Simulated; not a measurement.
# SbTbMo, r2SCAN: a self-consistent calculation at fixed positions

Program: an electronic-structure code (development build), plane waves with its own PAW datasets. The cell is a known structure type with other elements put in, then strained and with its atoms displaced. It was generated, and needn't be a real material.

## Input

Lengths are in Å, energies in eV and positions fractional. Keys for the starting density, mixing and convergence are left out.

```yaml
crystal:
  lattice:
    - [0.010629, 3.169154, 3.169871]
    - [3.184742, -0.013401, 3.193901]
    - [3.176163, 3.184606, -0.004823]
  atoms:
    - { symbol: Sb, position: [0.061656, 0.911946, 0.075205], spin: 0.0 }
    - { symbol: Tb, position: [0.505959, 0.483263, 0.525187], spin: 6.0 }
    - { symbol: Mo, position: [0.255219, 0.215772, 0.277043], spin: 2.0 }
kpoints:
  mp_grid: { grid: [5, 5, 5], shift: [0.0, 0.0, 0.5] }
magnetization:
  spin_polarized: true
scf:
  occupations: { method: fermi_dirac, width: 0.0155 }
hamiltonian:
  pseudopotentials: { kind: paw }
  xc: r2scan
basis:
  ecutwfc: 500
```

## Result

- Free energy: -21422.1905 eV per cell, -7140.7302 eV per atom (its zero depends on the PAW datasets)
- Energy extrapolated to zero smearing: -21422.1895 eV per cell
- Valence electrons: 48
- k-points at the start of the run: 63
- Spin: collinear
- Total spin moment of the cell: about 7.9 μB

Electrons near each atom are the smooth valence density's integral over a sphere (radii in Å: Sb 1.40, Tb 1.40, Mo 1.40). The spheres may overlap, only waves up to 11 Å⁻¹ are summed, and the values aren't ionic charges. The spin moments are the program's own, from other spheres that don't overlap.

| Atom | Electrons | Spin moment, μB |
|---|---|---|
| Sb 1 | 13.49 | -0.03 |
| Tb 2 | 17.10 | 6.37 |
| Mo 3 | 13.09 | 0.83 |

Long-wave Fourier components of the smooth valence density, as its integral over the cell times exp(-iG·r), in electrons:

| h k l | d, Å | Re | Im |
|---|---|---|---|
| 0 1 0 | 3.691 | -2.39 | -5.10 |
| 0 0 1 | 3.678 | -5.44 | -11.9 |
| 1 1 1 | 3.670 | -3.46 | 7.43 |
| 1 0 0 | 3.654 | -3.94 | -12.7 |
| 1 1 0 | 3.184 | 13.1 | 0.84 |
| 1 0 1 | 3.183 | 9.75 | -7.75 |
| 0 1 1 | 3.175 | 13.0 | -0.27 |
| 0 1 -1 | 2.262 | 16.9 | 10.1 |
| 1 2 1 | 2.255 | 20.4 | 2.96 |
| 1 1 2 | 2.249 | 18.5 | -7.71 |
| 1 -1 0 | 2.247 | 17.7 | -7.94 |
| 1 0 -1 | 2.242 | 20.6 | 2.33 |
| 2 1 1 | 2.241 | 19.1 | -5.47 |
| 1 2 0 | 1.927 | -4.48 | 6.12 |

This state isn't known to be the ground state. An open f shell has many self-consistent states, and a run often ends in a higher one.
